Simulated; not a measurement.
# P2Ni2YCr2B6Ce, PBE: a self-consistent calculation at fixed positions

Program: an electronic-structure code (development build), plane waves with its own PAW datasets. The cell is a stack of two films. It was generated, and needn't be a real material.

## Input

Lengths are in Å, energies in eV and positions fractional. Keys for the starting density, mixing and convergence are left out.

```yaml
crystal:
  lattice:
    - [5.679821, 0.017879, -0.042095]
    - [1.158647, -3.410213, -0.019905]
    - [-0.072304, 0.032038, 9.453995]
  atoms:
    - { symbol: P, position: [0.029553, 0.552645, 0.365734] }
    - { symbol: P, position: [0.331385, 0.951136, 0.068328] }
    - { symbol: Ni, position: [0.120022, 0.628961, 0.105341] }
    - { symbol: Ni, position: [0.231801, 0.073342, 0.330338] }
    - { symbol: "Y", position: [0.651871, 0.329149, 0.214496] }
    - { symbol: Cr, position: [0.925361, 0.16294, 0.54748] }
    - { symbol: Cr, position: [0.039232, 0.617827, 0.885852] }
    - { symbol: B, position: [0.834353, 0.248974, 0.731786] }
    - { symbol: B, position: [0.097921, 0.651776, 0.704256] }
    - { symbol: B, position: [0.414279, 0.432628, 0.914221] }
    - { symbol: B, position: [0.532506, 0.398699, 0.536232] }
    - { symbol: B, position: [0.772545, 0.235077, 0.883094] }
    - { symbol: B, position: [0.231686, 0.499815, 0.550025] }
    - { symbol: Ce, position: [0.490379, 0.929592, 0.71967] }
kpoints:
  mp_grid: { grid: [4, 5, 2], shift: [0.5, 0.5, 0.5] }
magnetization:
  spin_polarized: false
scf:
  occupations: { method: fermi_dirac, width: 0.0374 }
  lower_state_search: "off"
hamiltonian:
  pseudopotentials: { kind: paw }
  xc: pbe
basis:
  ecutwfc: 420
```

## Result

- Free energy: -31301.9376 eV per cell, -2235.8527 eV per atom (its zero depends on the PAW datasets)
- Energy extrapolated to zero smearing: -31301.9158 eV per cell
- Valence electrons: 115
- k-points at the start of the run: 20
- Spin: not polarised

Electrons near each atom are the smooth valence density's integral over a sphere (radii in Å: P 1.39, Ni 1.38, Y 1.40, Cr 1.40, B 1.15, Ce 1.40). The spheres may overlap, only waves up to 11 Å⁻¹ are summed, and the values aren't ionic charges.

| Atom | Electrons |
|---|---|
| P 1 | 5.99 |
| P 2 | 5.12 |
| Ni 3 | 18.28 |
| Ni 4 | 18.21 |
| Y 5 | 8.85 |
| Cr 6 | 13.90 |
| Cr 7 | 14.19 |
| B 8 | 3.47 |
| B 9 | 3.32 |
| B 10 | 2.82 |
| B 11 | 2.91 |
| B 12 | 3.15 |
| B 13 | 3.30 |
| Ce 14 | 9.58 |

Long-wave Fourier components of the smooth valence density, as its integral over the cell times exp(-iG·r), in electrons:

| h k l | d, Å | Re | Im |
|---|---|---|---|
| 0 0 1 | 9.453 | 1.87 | -7.45 |
| 1 0 0 | 5.383 | 24.2 | -22.4 |
| 0 0 2 | 4.726 | -4.87 | -2.27 |
| 1 0 -1 | 4.702 | 19.8 | -4.81 |
| 1 0 1 | 4.654 | -12.6 | -8.03 |
| 1 0 -2 | 3.573 | 7.68 | -0.17 |
| 1 0 2 | 3.531 | 20.7 | 3.01 |
| 1 1 0 | 3.417 | 2.07 | 5.41 |
| 0 1 0 | 3.414 | -2.29 | -3.01 |
| 1 1 -1 | 3.229 | -0.48 | 27.4 |
| 0 1 -1 | 3.218 | -15.2 | 24.7 |
| 0 1 1 | 3.204 | -26.0 | 19.0 |
| 1 1 1 | 3.199 | -12.2 | 23.3 |
| 0 0 3 | 3.151 | -3.14 | 3.25 |

This state isn't known to be the ground state.
